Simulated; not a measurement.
# Rh2O6La2, PBE +U: a self-consistent calculation at fixed positions

Program: an electronic-structure code (development build), plane waves with its own PAW datasets. The cell is a known structure type with other elements put in, at an estimated volume. It was generated, and needn't be a real material.

## Input

Lengths are in Å, energies in eV and positions fractional. Keys for the starting density, mixing and convergence are left out.

```yaml
crystal:
  lattice:
    - [0.0, 4.01849502, 4.01849502]
    - [4.01849502, 0.0, 4.01849502]
    - [4.01849502, 4.01849502, 0.0]
  symmetry: { detect: false, time_reversal: true }
  atoms:
    - { symbol: Rh, position: [0.0, 0.0, 0.0], spin: 4.0 }
    - { symbol: Rh, position: [0.5, 0.5, 0.5], spin: -4.0 }
    - { symbol: O, position: [0.75, 0.25, 0.25] }
    - { symbol: O, position: [0.25, 0.75, 0.75] }
    - { symbol: O, position: [0.25, 0.75, 0.25] }
    - { symbol: O, position: [0.75, 0.25, 0.75] }
    - { symbol: O, position: [0.25, 0.25, 0.75] }
    - { symbol: O, position: [0.75, 0.75, 0.25] }
    - { symbol: La, position: [0.25, 0.25, 0.25] }
    - { symbol: La, position: [0.75, 0.75, 0.75] }
kpoints:
  mp_grid: { grid: [4, 4, 4], shift: [0.0, 0.0, 0.0] }
magnetization:
  spin_polarized: true
scf:
  occupations: { method: gaussian, width: 0.0155 }
  lower_state_search: "off"
hamiltonian:
  pseudopotentials: { kind: paw }
  xc: pbe
  hubbard:
    projectors: all-electron-ortho-atomic
    sites: [{ l: d, u_eff: 1.12, site: 0 }, { l: d, u_eff: 1.12, site: 1 }]
basis:
  ecutwfc: 420
```

## Result

- Free energy: -28713.1228 eV per cell, -2871.3123 eV per atom (its zero depends on the PAW datasets)
- Energy extrapolated to zero smearing: -28713.1222 eV per cell
- Valence electrons: 92
- k-points at the start of the run: 36
- Spin: collinear
- Total spin moment of the cell: about 0.2 μB

Electrons near each atom are the smooth valence density's integral over a sphere (radii in Å: Rh 1.40, O 0.95, La 1.40). The spheres may overlap, only waves up to 11 Å⁻¹ are summed, and the values aren't ionic charges. The spin moments are the program's own, from other spheres that don't overlap.

| Atom | Electrons | Spin moment, μB |
|---|---|---|
| Rh 1 | 16.84 | 0.07 |
| Rh 2 | 16.84 | 0.07 |
| O 3 | 5.68 | 0.01 |
| O 4 | 5.68 | 0.01 |
| O 5 | 5.68 | 0.01 |
| O 6 | 5.68 | 0.01 |
| O 7 | 5.68 | 0.01 |
| O 8 | 5.68 | 0.01 |
| La 9 | 8.02 | 0.00 |
| La 10 | 8.02 | 0.00 |

Long-wave Fourier components of the smooth valence density, as the integral over the cell of the density times exp(-iG·r), in electrons:

| h k l | d, Å | Re | Im |
|---|---|---|---|
| 0 1 1 | 4.019 | 24.1 | 0.00 |
| 1 0 1 | 4.019 | 24.1 | 0.00 |
| 1 1 0 | 4.019 | 24.1 | 0.00 |
| 0 1 -1 | 2.841 | 18.7 | 0.00 |
| 1 0 -1 | 2.841 | 18.7 | 0.00 |
| 1 1 2 | 2.841 | 18.7 | 0.00 |
| 1 2 1 | 2.841 | 18.7 | 0.00 |
| 1 -1 0 | 2.841 | 18.7 | 0.00 |
| 2 1 1 | 2.841 | 18.7 | 0.00 |
| 0 0 2 | 2.320 | -9.87 | 0.00 |
| 0 2 0 | 2.320 | -9.87 | 0.00 |
| 2 0 0 | 2.320 | -9.87 | 0.00 |
| 2 2 2 | 2.320 | -9.87 | 0.00 |
| 0 2 2 | 2.009 | 34.3 | 0.00 |

This state isn't known to be the ground state.
